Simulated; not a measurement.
# C2Ag2Tb, LDA: a self-consistent calculation at fixed positions

Program: an electronic-structure code (development build), plane waves with its own PAW datasets. The cell is a slab in vacuum. It was generated, and needn't be a real material.

## Input

Lengths are in Å, energies in eV and positions fractional. Keys for the starting density, mixing and convergence are left out.

```yaml
crystal:
  lattice:
    - [5.738231, 0.0, 0.0]
    - [1.4789, -3.818955, 0.0]
    - [0.0, 0.0, 19.38699934]
  atoms:
    - { symbol: C, position: [0.352878, 0.285105, 0.44277382], spin: 0.6 }
    - { symbol: C, position: [0.920549, 0.56258, 0.50281378], spin: 0.6 }
    - { symbol: Ag, position: [0.707105, 0.16837, 0.52164033], spin: 0.6 }
    - { symbol: Ag, position: [0.499802, 0.76838, 0.43843814], spin: 0.6 }
    - { symbol: Tb, position: [0.273527, 0.809801, 0.56156186], spin: -0.48 }
kpoints:
  mp_grid: { grid: [4, 5, 1], shift: [0.0, 0.0, 0.0] }
magnetization:
  spin_polarized: true
scf:
  occupations: { method: gaussian, width: 0.2071 }
  lower_state_search: "off"
hamiltonian:
  pseudopotentials: { kind: paw }
  xc: lda
efield:
  axis: 3
  dipole_correction: true
  amplitude: 0.034
basis:
  ecutwfc: 420
```

## Result

- Free energy: -25125.3557 eV per cell, -5025.0711 eV per atom (its zero depends on the PAW datasets)
- Valence electrons: 65
- Spin: collinear
- Total spin moment of the cell: about -5.9 μB

Electrons near each atom are the smooth valence density's integral over a sphere (radii in Å: C 1.06, Ag 1.40, Tb 1.40). The spheres may overlap, only waves up to 11 Å⁻¹ are summed, and the values aren't ionic charges. The spin moments are the program's own, from other spheres that don't overlap.

| Atom | Electrons | Spin moment, μB |
|---|---|---|
| C 1 | 3.30 | -0.01 |
| C 2 | 3.16 | -0.03 |
| Ag 3 | 18.12 | -0.01 |
| Ag 4 | 18.26 | -0.01 |
| Tb 5 | 16.69 | -5.64 |

Long-wave Fourier components of the smooth valence density, as its integral over the cell times exp(-iG·r), in electrons:

| h k l | d, Å | Re | Im |
|---|---|---|---|
| 0 0 1 | 19.387 | -61.0 | 1.10 |
| 0 0 2 | 9.694 | 50.0 | -2.19 |
| 0 0 3 | 6.462 | -34.7 | 3.35 |
| 1 0 0 | 5.351 | -22.1 | -0.55 |
| 1 0 1 | 5.158 | 22.8 | 4.82 |
| 1 0 -1 | 5.158 | 17.9 | -6.01 |
| 0 0 4 | 4.847 | 18.2 | -4.63 |
| 1 0 2 | 4.685 | -19.7 | -5.98 |
| 1 0 -2 | 4.685 | -11.4 | 13.4 |
| 1 0 3 | 4.122 | 13.4 | 4.04 |
| 1 0 -3 | 4.122 | 4.20 | -19.9 |
| 0 0 5 | 3.877 | -3.58 | 6.01 |
| 1 1 0 | 3.831 | 15.7 | -8.93 |
| 0 1 0 | 3.819 | 10.5 | 12.5 |

This state isn't known to be the ground state. An open f shell has many self-consistent states, and a run often ends in a higher one.
